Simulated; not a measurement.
# Tl2Cl2Al2Si2Na2, r2SCAN: a self-consistent calculation at fixed positions

Program: an electronic-structure code (development build), plane waves with its own PAW datasets. The cell is a stack of two films. It was generated, and needn't be a real material.

## Input

Lengths are in Å, energies in eV and positions fractional. Keys for the starting density, mixing and convergence are left out.

```yaml
crystal:
  lattice:
    - [4.102263, -0.005574, -0.025609]
    - [0.005574, -4.115811, 0.003645]
    - [-0.097945, -0.01394, 15.708584]
  atoms:
    - { symbol: Tl, position: [0.780123, 0.343697, 0.060992] }
    - { symbol: Tl, position: [0.791075, 0.370307, 0.286464] }
    - { symbol: Cl, position: [0.285854, 0.847499, 0.179337] }
    - { symbol: Cl, position: [0.286196, 0.877135, 0.400582] }
    - { symbol: Al, position: [0.946931, 0.910848, 0.532523] }
    - { symbol: Al, position: [0.470035, 0.421925, 0.529077] }
    - { symbol: Si, position: [0.946538, 0.415689, 0.642362] }
    - { symbol: Si, position: [0.491044, 0.909193, 0.937448] }
    - { symbol: Na, position: [0.939291, 0.402033, 0.861278] }
    - { symbol: Na, position: [0.492739, 0.931459, 0.728318] }
kpoints:
  mp_grid: { grid: [5, 5, 2], shift: [0.0, 0.0, 0.0] }
magnetization:
  spin_polarized: false
scf:
  occupations: { method: methfessel_paxton, width: 0.2611 }
  lower_state_search: "off"
hamiltonian:
  pseudopotentials: { kind: paw }
  xc: r2scan
total_charge: -2
basis:
  ecutwfc: 500
```

## Result

- Free energy: -30410.3698 eV per cell, -3041.0370 eV per atom (its zero depends on the PAW datasets)
- Energy extrapolated to zero smearing: -30410.3649 eV per cell
- Valence electrons: 74
- k-points at the start of the run: 26
- Spin: not polarised

Electrons near each atom are the smooth valence density's integral over a sphere (radii in Å: Tl 1.40, Cl 1.28, Al 1.40, Si 1.40, Na 1.40). The spheres may overlap, only waves up to 11 Å⁻¹ are summed, and the values aren't ionic charges.

| Atom | Electrons |
|---|---|
| Tl 1 | 11.28 |
| Tl 2 | 11.19 |
| Cl 3 | 6.22 |
| Cl 4 | 6.27 |
| Al 5 | 2.01 |
| Al 6 | 2.01 |
| Si 7 | 3.22 |
| Si 8 | 2.97 |
| Na 9 | 8.31 |
| Na 10 | 8.28 |

Long-wave Fourier components of the smooth valence density, as its integral over the cell times exp(-iG·r), in electrons:

| h k l | d, Å | Re | Im |
|---|---|---|---|
| 0 0 1 | 15.708 | 6.39 | -6.10 |
| 0 0 2 | 7.854 | -7.47 | 1.42 |
| 0 0 3 | 5.236 | 3.67 | -3.05 |
| 0 1 0 | 4.116 | -4.27 | -7.66 |
| 1 0 0 | 4.102 | 1.05 | 11.2 |
| 0 1 1 | 3.983 | -9.72 | -3.34 |
| 1 0 -1 | 3.981 | 1.58 | 11.5 |
| 0 1 -1 | 3.980 | -3.89 | -12.4 |
| 1 0 1 | 3.957 | 6.25 | 6.32 |
| 0 0 4 | 3.927 | -0.10 | -5.65 |
| 1 0 -2 | 3.655 | 2.76 | -5.14 |
| 0 1 2 | 3.648 | -1.67 | -5.54 |
| 0 1 -2 | 3.643 | -4.05 | 1.05 |
| 1 0 2 | 3.618 | 4.39 | 5.31 |

This state isn't known to be the ground state.
